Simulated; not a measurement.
# Te4I2, PBE: a self-consistent calculation at fixed positions

Program: an electronic-structure code (development build), plane waves with its own PAW datasets. The cell is a known structure type with other elements put in, then strained and with its atoms displaced. It was generated, and needn't be a real material.

## Input

Lengths are in Å, energies in eV and positions fractional. Keys for the starting density, mixing and convergence are left out.

```yaml
crystal:
  lattice:
    - [7.822067, -0.008886, 0.003089]
    - [0.417346, 6.133825, 4.002075]
    - [-1.214594, -1.064112, 4.033235]
  atoms:
    - { symbol: Te, position: [0.754228, 0.507219, 0.625676] }
    - { symbol: Te, position: [0.253725, 0.495064, 0.363377] }
    - { symbol: Te, position: [0.103673, 0.255618, 0.955988] }
    - { symbol: Te, position: [0.909608, 0.734401, 0.095154] }
    - { symbol: I, position: [0.6444, 0.187992, 0.224366] }
    - { symbol: I, position: [0.356951, 0.798941, 0.793647] }
kpoints:
  mp_grid: { grid: [3, 3, 5], shift: [0.5, 0.0, 0.5] }
magnetization:
  spin_polarized: false
scf:
  occupations: { method: fermi_dirac }
  lower_state_search: "off"
hamiltonian:
  pseudopotentials: { kind: paw }
  xc: pbe
basis:
  ecutwfc: 420
```

## Result

- Free energy: -42944.9896 eV per cell, -7157.4983 eV per atom (its zero depends on the PAW datasets)
- Energy extrapolated to zero smearing: -42944.8943 eV per cell
- Valence electrons: 98
- k-points at the start of the run: 23
- Spin: not polarised

Electrons near each atom are the smooth valence density's integral over a sphere (radii in Å: Te 1.40, I 1.40). The spheres may overlap, only waves up to 11 Å⁻¹ are summed, and the values aren't ionic charges.

| Atom | Electrons |
|---|---|
| Te 1 | 13.88 |
| Te 2 | 13.90 |
| Te 3 | 13.95 |
| Te 4 | 13.96 |
| I 5 | 15.01 |
| I 6 | 15.02 |

Long-wave Fourier components of the smooth valence density, as its integral over the cell times exp(-iG·r), in electrons:

| h k l | d, Å | Re | Im |
|---|---|---|---|
| 1 0 0 | 7.429 | 4.48 | -0.90 |
| 0 1 0 | 6.953 | -19.7 | 0.54 |
| 1 1 0 | 5.498 | -2.62 | 0.75 |
| 1 -1 0 | 4.739 | -11.9 | 0.22 |
| 1 0 -1 | 4.052 | 5.76 | -0.80 |
| 0 1 1 | 4.029 | 2.10 | -0.38 |
| 0 0 1 | 3.961 | 10.3 | -4.13 |
| 1 -1 -1 | 3.938 | 4.16 | 2.58 |
| 2 0 0 | 3.715 | -19.8 | 0.49 |
| 2 1 0 | 3.498 | -21.9 | -0.88 |
| 0 2 0 | 3.477 | -17.2 | -3.03 |
| 1 2 0 | 3.344 | 8.25 | 1.32 |
| 2 0 -1 | 3.256 | 31.2 | -0.28 |
| 1 1 1 | 3.245 | 30.8 | 0.40 |

This state isn't known to be the ground state.
